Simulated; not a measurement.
# ThHg3, PBE with spin-orbit coupling: a self-consistent calculation at fixed positions

Program: an electronic-structure code (development build), plane waves with its own PAW datasets. The cell is a known structure type with other elements put in, at an estimated volume. It was generated, and needn't be a real material.

## Input

Lengths are in Å, energies in eV and positions fractional. Keys for the starting density, mixing and convergence are left out.

```yaml
crystal:
  lattice:
    - [4.599603, 0.0, 0.0]
    - [0.0, 4.599603, 0.0]
    - [0.0, 0.0, 4.599603]
  atoms:
    - { symbol: Th, position: [0.0, 0.0, 0.0] }
    - { symbol: Hg, position: [0.0, 0.5, 0.5] }
    - { symbol: Hg, position: [0.5, 0.0, 0.5] }
    - { symbol: Hg, position: [0.5, 0.5, 0.0] }
kpoints:
  mp_grid: { grid: [4, 4, 4], shift: [0.5, 0.5, 0.5] }
magnetization:
  noncollinear: true
  spin_orbit: true
scf:
  occupations: { method: fermi_dirac }
hamiltonian:
  pseudopotentials: { kind: paw_fr }
  xc: pbe
basis:
  ecutwfc: 420
```

## Result

- Free energy: -54870.0975 eV per cell, -13717.5244 eV per atom (its zero depends on the PAW datasets)
- Energy extrapolated to zero smearing: -54870.0505 eV per cell
- Valence electrons: 72
- k-points at the start of the run: 4
- Spin: spinor wavefunctions, with every site's spin moment under 0.01 μB

Electrons near each atom are the smooth valence density's integral over a sphere (radii in Å: Th 1.40, Hg 1.40). The spheres may overlap, only waves up to 11 Å⁻¹ are summed, and the values aren't ionic charges.

| Atom | Electrons |
|---|---|
| Th 1 | 8.46 |
| Hg 2 | 18.65 |
| Hg 3 | 18.65 |
| Hg 4 | 18.65 |

Long-wave Fourier components of the smooth valence density, as the integral over the cell of the density times exp(-iG·r), in electrons:

| h k l | d, Å | Re | Im |
|---|---|---|---|
| 0 0 1 | 4.600 | -9.10 | 0.00 |
| 0 1 0 | 4.600 | -9.10 | 0.00 |
| 1 0 0 | 4.600 | -9.10 | 0.00 |
| 0 1 1 | 3.252 | -8.97 | 0.00 |
| 0 1 -1 | 3.252 | -8.97 | 0.00 |
| 1 0 1 | 3.252 | -8.97 | 0.00 |
| 1 0 -1 | 3.252 | -8.97 | 0.00 |
| 1 1 0 | 3.252 | -8.97 | 0.00 |
| 1 -1 0 | 3.252 | -8.97 | 0.00 |
| 1 1 1 | 2.656 | 36.2 | 0.00 |
| 1 1 -1 | 2.656 | 36.2 | 0.00 |
| 1 -1 1 | 2.656 | 36.2 | 0.00 |
| 1 -1 -1 | 2.656 | 36.2 | 0.00 |
| 0 0 2 | 2.300 | 30.2 | 0.00 |

This state isn't known to be the ground state.
